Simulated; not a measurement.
# NiTiSn, LDA +U with spin-orbit coupling: a self-consistent calculation at fixed positions

Program: an electronic-structure code (development build), plane waves with its own PAW datasets. The cell is strained, with displaced atoms. It was generated, and needn't be a real material.

## Input

Lengths are in Å, energies in eV and positions fractional. Keys for the starting density, mixing and convergence are left out.

```yaml
crystal:
  lattice:
    - [-0.08019, 3.027849, 3.107173]
    - [2.918456, 0.030532, 2.996451]
    - [3.0223, 3.020972, -0.073312]
  atoms:
    - { symbol: Ni, position: [0.925504, 0.992858, 0.042521], spin: 2, spin_axis: [0.70716, 0.70685, -0.01715] }
    - { symbol: Ti, position: [0.26529, 0.301193, 0.199633], spin: -1, spin_axis: [0.70716, 0.70685, -0.01715] }
    - { symbol: Sn, position: [0.566055, 0.49427, 0.490831] }
kpoints:
  mp_grid: { grid: [5, 5, 5], shift: [0.5, 0.5, 0.5] }
magnetization:
  noncollinear: true
  spin_orbit: true
scf:
  occupations: { method: cold, width: 0.0448 }
hamiltonian:
  pseudopotentials: { kind: paw_fr }
  xc: lda
  hubbard:
    sites:
      - { species: Ni, l: d, u_eff: 1.59 }
      - { species: Ti, l: d, u_eff: 5.12 }
    projectors: all-electron-ortho-atomic
basis:
  ecutwfc: 420
```

## Result

- Free energy: -14099.3186 eV per cell, -4699.7729 eV per atom (its zero depends on the PAW datasets)
- Energy extrapolated to zero smearing: -14099.3186 eV per cell
- Valence electrons: 44
- k-points at the start of the run: 125
- Spin: spinor wavefunctions
- Total spin moment of the cell: about (0.3, -1.4, 0.2) μB

Electrons near each atom are the smooth valence density's integral over a sphere (radii in Å: Ni 1.38, Ti 1.40, Sn 1.40). The spheres may overlap, only waves up to 11 Å⁻¹ are summed, and the values aren't ionic charges. The spin moments are the program's own, under a smooth weight round each atom that overlaps its neighbours', so an atom can show some of a neighbour's spin and they needn't add up to the total.

| Atom | Electrons | Spin moment (x, y, z), μB |
|---|---|---|
| Ni 1 | 17.74 | 0.01, -0.06, 0.01 |
| Ti 2 | 11.12 | 0.25, -1.08, 0.15 |
| Sn 3 | 12.60 | 0.01, -0.03, 0.00 |

Eigenvalues of the Hubbard occupation matrices (spin and orbital together):

- Ni 1 3d: 0.84 0.86 0.88 0.88 0.90 0.91 0.92 0.93 0.93 0.94
- Ti 2 3d: 0.07 0.09 0.10 0.12 0.13 0.15 0.20 0.39 0.75 0.80

Long-wave Fourier components of the smooth valence density, as the integral over the cell of the density times exp(-iG·r), in electrons:

| h k l | d, Å | Re | Im |
|---|---|---|---|
| 1 0 0 | 3.579 | 3.78 | 2.31 |
| 0 0 1 | 3.569 | 7.42 | -12.2 |
| 1 1 1 | 3.457 | 6.21 | 14.4 |
| 0 1 0 | 3.411 | 2.85 | -7.20 |
| 1 1 0 | 3.084 | 13.0 | 6.79 |
| 1 0 1 | 3.009 | 13.9 | -1.74 |
| 0 1 1 | 3.006 | 14.2 | -2.24 |
| 1 0 -1 | 2.221 | 18.7 | 2.77 |
| 2 1 1 | 2.167 | 17.9 | 2.42 |
| 0 1 -1 | 2.140 | 20.5 | 0.14 |
| 1 1 2 | 2.136 | 21.7 | -0.59 |
| 1 -1 0 | 2.118 | 20.1 | 3.23 |
| 1 2 1 | 2.091 | 20.4 | -0.54 |
| 2 1 0 | 1.888 | 4.37 | 15.5 |

This state isn't known to be the ground state.
